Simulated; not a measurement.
# Ge2Cu2S2, r2SCANh: a self-consistent calculation at fixed positions

Program: an electronic-structure code (development build), plane waves with its own PAW datasets. The cell is a known structure type with other elements put in, at an estimated volume. It was generated, and needn't be a real material.

## Input

Lengths are in Å, energies in eV and positions fractional. Keys for the starting density, mixing and convergence are left out.

```yaml
crystal:
  lattice:
    - [3.571795, 0.0, 0.0]
    - [0.0, 3.571795, 0.0]
    - [0.0, 0.0, 7.915336]
  atoms:
    - { symbol: Ge, position: [0.0, 0.0, 0.0] }
    - { symbol: Ge, position: [0.5, 0.5, 0.0] }
    - { symbol: Cu, position: [0.0, 0.5, 0.277], spin: 1.0 }
    - { symbol: Cu, position: [0.5, 0.0, 0.723], spin: 1.0 }
    - { symbol: S, position: [0.0, 0.5, 0.622] }
    - { symbol: S, position: [0.5, 0.0, 0.378] }
kpoints:
  mp_grid: { grid: [3, 3, 1], shift: [0, 0, 0] }
magnetization:
  spin_polarized: true
scf:
  occupations: { method: fermi_dirac }
hamiltonian:
  pseudopotentials: { kind: paw }
  xc: r2scanh
basis:
  ecutwfc: 500
```

## Result

The hybrid ran on the mesh above. Its free energy and density were then corrected to a 5×5×3 mesh, by adding the change that an r2SCAN run showed between the two meshes.

- Free energy: -23674.3630 eV per cell, -3945.7272 eV per atom (its zero depends on the PAW datasets)
- Valence electrons: 78
- k-points at the start of the run: 3
- Spin: collinear
- Total spin moment of the cell: about -0.7 μB

Electrons near each atom are the smooth valence density's integral over a sphere (radii in Å: Ge 1.40, Cu 1.40, S 1.32). The spheres may overlap, only waves up to 11 Å⁻¹ are summed, and the values aren't ionic charges. The spin moments are the program's own, from other spheres that don't overlap.

| Atom | Electrons | Spin moment, μB |
|---|---|---|
| Ge 1 | 12.97 | -0.01 |
| Ge 2 | 12.97 | -0.01 |
| Cu 3 | 18.24 | -0.11 |
| Cu 4 | 18.24 | -0.11 |
| S 5 | 5.08 | -0.56 |
| S 6 | 5.08 | -0.56 |

Long-wave Fourier components of the smooth valence density, as its integral over the cell times exp(-iG·r), in electrons:

| h k l | d, Å | Re | Im |
|---|---|---|---|
| 0 0 1 | 7.915 | 12.3 | 0.00 |
| 0 0 2 | 3.958 | -8.14 | 0.00 |
| 0 1 1 | 3.256 | 0.00 | 25.6 |
| 0 1 -1 | 3.256 | 0.00 | -25.6 |
| 1 0 1 | 3.256 | 0.00 | -25.6 |
| 1 0 -1 | 3.256 | 0.00 | 25.6 |
| 0 1 2 | 2.652 | 0.00 | -5.02 |
| 0 1 -2 | 2.652 | 0.00 | 5.02 |
| 1 0 2 | 2.652 | 0.00 | 5.02 |
| 1 0 -2 | 2.652 | 0.00 | -5.02 |
| 0 0 3 | 2.638 | 34.0 | 0.00 |
| 1 1 0 | 2.526 | -13.0 | 0.00 |
| 1 -1 0 | 2.526 | -13.0 | 0.00 |
| 1 1 1 | 2.406 | 23.2 | 0.00 |

This state isn't known to be the ground state.
